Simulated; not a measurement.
# Br4, PBE with spin-orbit coupling: a self-consistent calculation at fixed positions

Program: an electronic-structure code (development build), plane waves with its own PAW datasets. The cell is a known structure type with other elements put in, then strained and with its atoms displaced. It was generated, and needn't be a real material.

## Input

Lengths are in Å, energies in eV and positions fractional. Keys for the starting density, mixing and convergence are left out.

```yaml
crystal:
  lattice:
    - [3.363768, 2.45269, 0.031013]
    - [3.326479, -2.400567, -0.023528]
    - [-0.00977, -0.099507, -8.944003]
  atoms:
    - { symbol: Br, position: [0.157497, 0.824379, 0.881397] }
    - { symbol: Br, position: [0.425086, 0.647332, 0.414756] }
    - { symbol: Br, position: [0.904037, 0.103852, 0.091625] }
    - { symbol: Br, position: [0.606724, 0.379331, 0.614767] }
kpoints:
  mp_grid: { grid: [5, 5, 2], shift: [0.5, 0.0, 0.0] }
magnetization:
  noncollinear: true
  spin_orbit: true
scf:
  occupations: { method: fermi_dirac }
hamiltonian:
  pseudopotentials: { kind: paw_fr }
  xc: pbe
basis:
  ecutwfc: 420
```

## Result

- Free energy: -11133.4283 eV per cell, -2783.3571 eV per atom (its zero depends on the PAW datasets)
- Energy extrapolated to zero smearing: -11133.4283 eV per cell
- Valence electrons: 28
- k-points at the start of the run: 26
- Spin: spinor wavefunctions, with every site's spin moment under 0.01 μB

Electrons near each atom are the smooth valence density's integral over a sphere (radii in Å: Br 1.40). The spheres may overlap, only waves up to 11 Å⁻¹ are summed, and the values aren't ionic charges.

| Atom | Electrons |
|---|---|
| Br 1 | 6.00 |
| Br 2 | 6.25 |
| Br 3 | 6.01 |
| Br 4 | 6.24 |

Long-wave Fourier components of the smooth valence density, as its integral over the cell times exp(-iG·r), in electrons:

| h k l | d, Å | Re | Im |
|---|---|---|---|
| 0 0 1 | 8.942 | -0.19 | 1.78 |
| 0 0 2 | 4.471 | 5.13 | -0.14 |
| 1 0 0 | 3.957 | -1.19 | -0.43 |
| 0 1 0 | 3.899 | -0.33 | 1.62 |
| 1 0 -1 | 3.645 | 8.21 | -0.28 |
| 0 1 1 | 3.596 | 7.23 | -1.17 |
| 1 0 1 | 3.593 | 9.78 | -1.29 |
| 0 1 -1 | 3.552 | 7.63 | 0.97 |
| 1 1 0 | 3.345 | 12.6 | -0.94 |
| 1 1 -1 | 3.135 | 1.17 | 0.08 |
| 1 1 1 | 3.131 | -0.95 | 2.00 |
| 1 0 -2 | 2.992 | -7.07 | 0.73 |
| 0 0 3 | 2.981 | -0.48 | -1.10 |
| 0 1 2 | 2.963 | -7.83 | -0.03 |

This state isn't known to be the ground state.
